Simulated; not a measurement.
# Mn2Pd, PBE: a self-consistent calculation at fixed positions

Program: an electronic-structure code (development build), plane waves with its own PAW datasets. The cell is a known structure type with other elements put in, then strained and with its atoms displaced. It was generated, and needn't be a real material.

## Input

Lengths are in Å, energies in eV and positions fractional. Keys for the starting density, mixing and convergence are left out.

```yaml
crystal:
  lattice:
    - [-0.065035, 3.280622, -0.082913]
    - [3.170586, -0.065035, -0.001237]
    - [1.554362, 1.714163, -4.180862]
  atoms:
    - { symbol: Mn, position: [0.311763, 0.32227, 0.36197] }
    - { symbol: Mn, position: [0.647323, 0.680802, 0.650152] }
    - { symbol: Pd, position: [0.988701, 0.97, 0.01373] }
kpoints:
  mp_grid: { grid: [6, 6, 4], shift: [0.5, 0.0, 0.5] }
magnetization:
  spin_polarized: false
scf:
  occupations: { method: fermi_dirac }
  lower_state_search: "off"
hamiltonian:
  pseudopotentials: { kind: paw }
  xc: pbe
basis:
  ecutwfc: 420
```

## Result

- Free energy: -14769.0236 eV per cell, -4923.0079 eV per atom (its zero depends on the PAW datasets)
- Energy extrapolated to zero smearing: -14768.9184 eV per cell
- Valence electrons: 48
- k-points at the start of the run: 72
- Spin: not polarised

Electrons near each atom are the smooth valence density's integral over a sphere (radii in Å: Mn 1.40, Pd 1.40). The spheres may overlap, only waves up to 11 Å⁻¹ are summed, and the values aren't ionic charges.

| Atom | Electrons |
|---|---|
| Mn 1 | 14.49 |
| Mn 2 | 14.48 |
| Pd 3 | 17.38 |

Long-wave Fourier components of the smooth valence density, as its integral over the cell times exp(-iG·r), in electrons:

| h k l | d, Å | Re | Im |
|---|---|---|---|
| 0 0 1 | 4.135 | -0.94 | -0.65 |
| 1 0 1 | 3.100 | 3.95 | -0.91 |
| 1 0 0 | 2.993 | 1.44 | -0.49 |
| 0 1 1 | 2.961 | 2.32 | 1.61 |
| 0 1 0 | 2.957 | 2.47 | 2.24 |
| 1 -1 0 | 2.325 | 25.9 | 1.30 |
| 1 1 1 | 2.233 | 24.9 | 2.81 |
| 1 0 2 | 2.164 | 23.6 | -0.03 |
| 0 1 2 | 2.082 | 22.9 | -1.17 |
| 0 1 -1 | 2.077 | 22.5 | 2.54 |
| 0 0 2 | 2.067 | 4.12 | -1.07 |
| 1 0 -1 | 2.058 | 22.5 | 3.71 |
| 1 -1 1 | 2.057 | -2.77 | -2.59 |
| 1 -1 -1 | 1.997 | -0.86 | -1.69 |

This state isn't known to be the ground state.
